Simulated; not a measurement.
# Ni4Si4Sr2, r2SCAN: a self-consistent calculation at fixed positions

Program: an electronic-structure code (development build), plane waves with its own PAW datasets. The cell is a known structure type with other elements put in, then strained and with its atoms displaced. It was generated, and needn't be a real material.

## Input

Lengths are in Å, energies in eV and positions fractional. Keys for the starting density, mixing and convergence are left out.

```yaml
crystal:
  lattice:
    - [3.206975, 2.670059, -0.033175]
    - [3.192365, -2.65231, -0.021327]
    - [0.095, 0.025092, -11.048127]
  atoms:
    - { symbol: Ni, position: [0.212816, 0.198924, 0.985348] }
    - { symbol: Ni, position: [0.82719, 0.786739, 0.527835] }
    - { symbol: Ni, position: [0.778764, 0.801486, 0.98118] }
    - { symbol: Ni, position: [0.203012, 0.186076, 0.483082] }
    - { symbol: Si, position: [0.359287, 0.710837, 0.424147] }
    - { symbol: Si, position: [0.724779, 0.25641, 0.945738] }
    - { symbol: Si, position: [0.631838, 0.288299, 0.548803] }
    - { symbol: Si, position: [0.320046, 0.686424, 0.082917] }
    - { symbol: Sr, position: [0.160578, 0.754207, 0.743976] }
    - { symbol: Sr, position: [0.786411, 0.171893, 0.260438] }
kpoints:
  mp_grid: { grid: [5, 5, 2], shift: [0.0, 0.0, 0.5] }
magnetization:
  spin_polarized: false
scf:
  occupations: { method: fermi_dirac }
  lower_state_search: "off"
hamiltonian:
  pseudopotentials: { kind: paw }
  xc: r2scan
basis:
  ecutwfc: 500
```

## Result

- Free energy: -33051.0477 eV per cell, -3305.1048 eV per atom (its zero depends on the PAW datasets)
- Energy extrapolated to zero smearing: -33050.9887 eV per cell
- Valence electrons: 108
- k-points at the start of the run: 25
- Spin: not polarised

Electrons near each atom are the smooth valence density's integral over a sphere (radii in Å: Ni 1.38, Si 1.40, Sr 1.40). The spheres may overlap, only waves up to 11 Å⁻¹ are summed, and the values aren't ionic charges.

| Atom | Electrons |
|---|---|
| Ni 1 | 18.16 |
| Ni 2 | 18.10 |
| Ni 3 | 18.25 |
| Ni 4 | 18.26 |
| Si 5 | 3.81 |
| Si 6 | 4.45 |
| Si 7 | 4.06 |
| Si 8 | 3.37 |
| Sr 9 | 8.02 |
| Sr 10 | 8.02 |

Long-wave Fourier components of the smooth valence density, as its integral over the cell times exp(-iG·r), in electrons:

| h k l | d, Å | Re | Im |
|---|---|---|---|
| 0 0 1 | 11.047 | -0.91 | 3.72 |
| 0 0 2 | 5.523 | 56.4 | 5.16 |
| 1 0 0 | 4.103 | 18.8 | -0.04 |
| 0 1 0 | 4.081 | 20.6 | 1.38 |
| 1 0 1 | 3.864 | -0.08 | 5.14 |
| 0 1 1 | 3.837 | -12.5 | -1.96 |
| 1 0 -1 | 3.828 | -7.90 | -2.29 |
| 0 1 -1 | 3.819 | 12.8 | 0.47 |
| 0 0 3 | 3.682 | 2.63 | 11.5 |
| 1 0 2 | 3.317 | 15.5 | -1.49 |
| 0 1 2 | 3.294 | 22.1 | 1.24 |
| 1 0 -2 | 3.271 | 5.47 | -1.37 |
| 0 1 -2 | 3.271 | 6.23 | -3.98 |
| 1 1 0 | 3.199 | -31.7 | 3.64 |

This state isn't known to be the ground state.
